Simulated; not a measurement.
# Cr2F4, r2SCAN: a self-consistent calculation at fixed positions

Program: an electronic-structure code (development build), plane waves with its own PAW datasets. The cell is a known structure type with other elements put in, at an estimated volume. It was generated, and needn't be a real material.

## Input

Lengths are in Å, energies in eV and positions fractional. Keys for the starting density, mixing and convergence are left out.

```yaml
crystal:
  lattice:
    - [4.92855714, 0.0, 0.0]
    - [0.0, 4.92855714, 0.0]
    - [0.0, 0.0, 3.2397953]
  atoms:
    - { symbol: Cr, position: [0.0, 0.0, 0.0], spin: 4.0 }
    - { symbol: Cr, position: [0.5, 0.5, 0.5], spin: 4.0 }
    - { symbol: F, position: [0.304, 0.304, 0.0] }
    - { symbol: F, position: [0.696, 0.696, 0.0] }
    - { symbol: F, position: [0.804, 0.196, 0.5] }
    - { symbol: F, position: [0.196, 0.804, 0.5] }
kpoints:
  mp_grid: { grid: [4, 4, 6], shift: [0.5, 0.5, 0.5] }
magnetization:
  spin_polarized: true
scf:
  occupations: { method: gaussian, width: 0.0621 }
hamiltonian:
  pseudopotentials: { kind: paw }
  xc: r2scan
basis:
  ecutwfc: 500
```

## Result

- Free energy: -10008.4481 eV per cell, -1668.0747 eV per atom (its zero depends on the PAW datasets)
- Energy extrapolated to zero smearing: -10008.4452 eV per cell
- Valence electrons: 56
- k-points at the start of the run: 9
- Spin: collinear
- Total spin moment of the cell: about 8.0 μB

Electrons near each atom are the smooth valence density's integral over a sphere (radii in Å: Cr 1.40, F 0.96). The spheres may overlap, only waves up to 11 Å⁻¹ are summed, and the values aren't ionic charges. The spin moments are the program's own, from other spheres that don't overlap.

| Atom | Electrons | Spin moment, μB |
|---|---|---|
| Cr 1 | 13.11 | 3.31 |
| Cr 2 | 13.11 | 3.31 |
| F 3 | 6.75 | 0.02 |
| F 4 | 6.75 | 0.02 |
| F 5 | 6.75 | 0.02 |
| F 6 | 6.75 | 0.02 |

Long-wave Fourier components of the smooth valence density, as the integral over the cell of the density times exp(-iG·r), in electrons:

| h k l | d, Å | Re | Im |
|---|---|---|---|
| 1 1 0 | 3.485 | 22.9 | 0.00 |
| 1 -1 0 | 3.485 | 22.9 | 0.00 |
| 0 1 1 | 2.707 | 10.7 | 0.00 |
| 0 1 -1 | 2.707 | 10.7 | 0.00 |
| 1 0 1 | 2.707 | 10.7 | 0.00 |
| 1 0 -1 | 2.707 | 10.7 | 0.00 |
| 0 2 0 | 2.464 | 1.34 | 0.00 |
| 2 0 0 | 2.464 | 1.34 | 0.00 |
| 1 1 1 | 2.373 | -16.8 | 0.00 |
| 1 1 -1 | 2.373 | -16.8 | 0.00 |
| 1 -1 1 | 2.373 | 16.8 | 0.00 |
| 1 -1 -1 | 2.373 | 16.8 | 0.00 |
| 1 2 0 | 2.204 | 10.5 | 0.00 |
| 1 -2 0 | 2.204 | -10.5 | 0.00 |

This state isn't known to be the ground state.
